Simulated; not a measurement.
# La4Pb2Zn10, r2SCAN: a self-consistent calculation at fixed positions

Program: an electronic-structure code (development build), plane waves with its own PAW datasets. The cell is strained, with displaced atoms. It was generated, and needn't be a real material.

## Input

Lengths are in Å, energies in eV and positions fractional. Keys for the starting density, mixing and convergence are left out.

```yaml
crystal:
  lattice:
    - [4.676587, 0.099537, -0.069339]
    - [2.154328, -7.905916, -0.001982]
    - [0.139624, 0.035613, -9.194108]
  atoms:
    - { symbol: La, position: [0.778234, 0.407205, 0.753127] }
    - { symbol: La, position: [0.225786, 0.586229, 0.259929] }
    - { symbol: La, position: [0.98804, 0.993192, 0.994814] }
    - { symbol: La, position: [0.998397, 0.007922, 0.502227] }
    - { symbol: Pb, position: [0.47129, 0.10529, 0.76472] }
    - { symbol: Pb, position: [0.535911, 0.892906, 0.254687] }
    - { symbol: Zn, position: [0.161859, 0.623264, 0.894527] }
    - { symbol: Zn, position: [0.812435, 0.376534, 0.394561] }
    - { symbol: Zn, position: [0.805662, 0.37989, 0.099199] }
    - { symbol: Zn, position: [0.145674, 0.634171, 0.607333] }
    - { symbol: Zn, position: [0.31534, 0.311067, 0.992323] }
    - { symbol: Zn, position: [0.647945, 0.685276, 0.470911] }
    - { symbol: Zn, position: [0.675508, 0.672305, 0.012848] }
    - { symbol: Zn, position: [0.304626, 0.326422, 0.491146] }
    - { symbol: Zn, position: [0.611146, 0.767613, 0.753686] }
    - { symbol: Zn, position: [0.411867, 0.220271, 0.240087] }
kpoints:
  mp_grid: { grid: [4, 3, 2], shift: [0.5, 0.0, 0.0] }
magnetization:
  spin_polarized: false
scf:
  occupations: { method: fermi_dirac, width: 0.0693 }
  lower_state_search: "off"
hamiltonian:
  pseudopotentials: { kind: paw }
  xc: r2scan
basis:
  ecutwfc: 500
```

## Result

- Free energy: -82163.1425 eV per cell, -5135.1964 eV per atom (its zero depends on the PAW datasets)
- Energy extrapolated to zero smearing: -82163.0777 eV per cell
- Valence electrons: 192
- k-points at the start of the run: 12
- Spin: not polarised

Electrons near each atom are the smooth valence density's integral over a sphere (radii in Å: La 1.40, Pb 1.40, Zn 1.40). The spheres may overlap, only waves up to 11 Å⁻¹ are summed, and the values aren't ionic charges.

| Atom | Electrons |
|---|---|
| La 1 | 8.24 |
| La 2 | 8.28 |
| La 3 | 8.20 |
| La 4 | 8.17 |
| Pb 5 | 12.32 |
| Pb 6 | 12.33 |
| Zn 7 | 11.36 |
| Zn 8 | 11.43 |
| Zn 9 | 11.39 |
| Zn 10 | 11.34 |
| Zn 11 | 11.47 |
| Zn 12 | 11.43 |
| Zn 13 | 11.45 |
| Zn 14 | 11.43 |
| Zn 15 | 11.33 |
| Zn 16 | 11.41 |

Long-wave Fourier components of the smooth valence density, as its integral over the cell times exp(-iG·r), in electrons:

| h k l | d, Å | Re | Im |
|---|---|---|---|
| 0 0 1 | 9.191 | 1.89 | -2.19 |
| 0 1 0 | 7.950 | -25.2 | 0.39 |
| 0 1 -1 | 6.034 | 14.6 | -3.17 |
| 0 1 1 | 5.992 | -13.9 | -0.80 |
| 0 0 2 | 4.595 | 8.97 | 7.44 |
| 1 0 0 | 4.537 | -20.4 | 2.75 |
| 1 1 0 | 4.429 | -27.1 | 0.09 |
| 1 0 1 | 4.119 | 1.95 | 6.83 |
| 1 1 1 | 4.032 | -10.2 | 0.74 |
| 1 0 -1 | 4.019 | -4.97 | -3.65 |
| 0 1 -2 | 3.991 | -18.9 | -0.53 |
| 0 2 0 | 3.975 | -21.9 | -1.61 |
| 0 1 2 | 3.966 | -19.7 | -2.31 |
| 1 1 -1 | 3.950 | 6.77 | 1.95 |

This state isn't known to be the ground state.
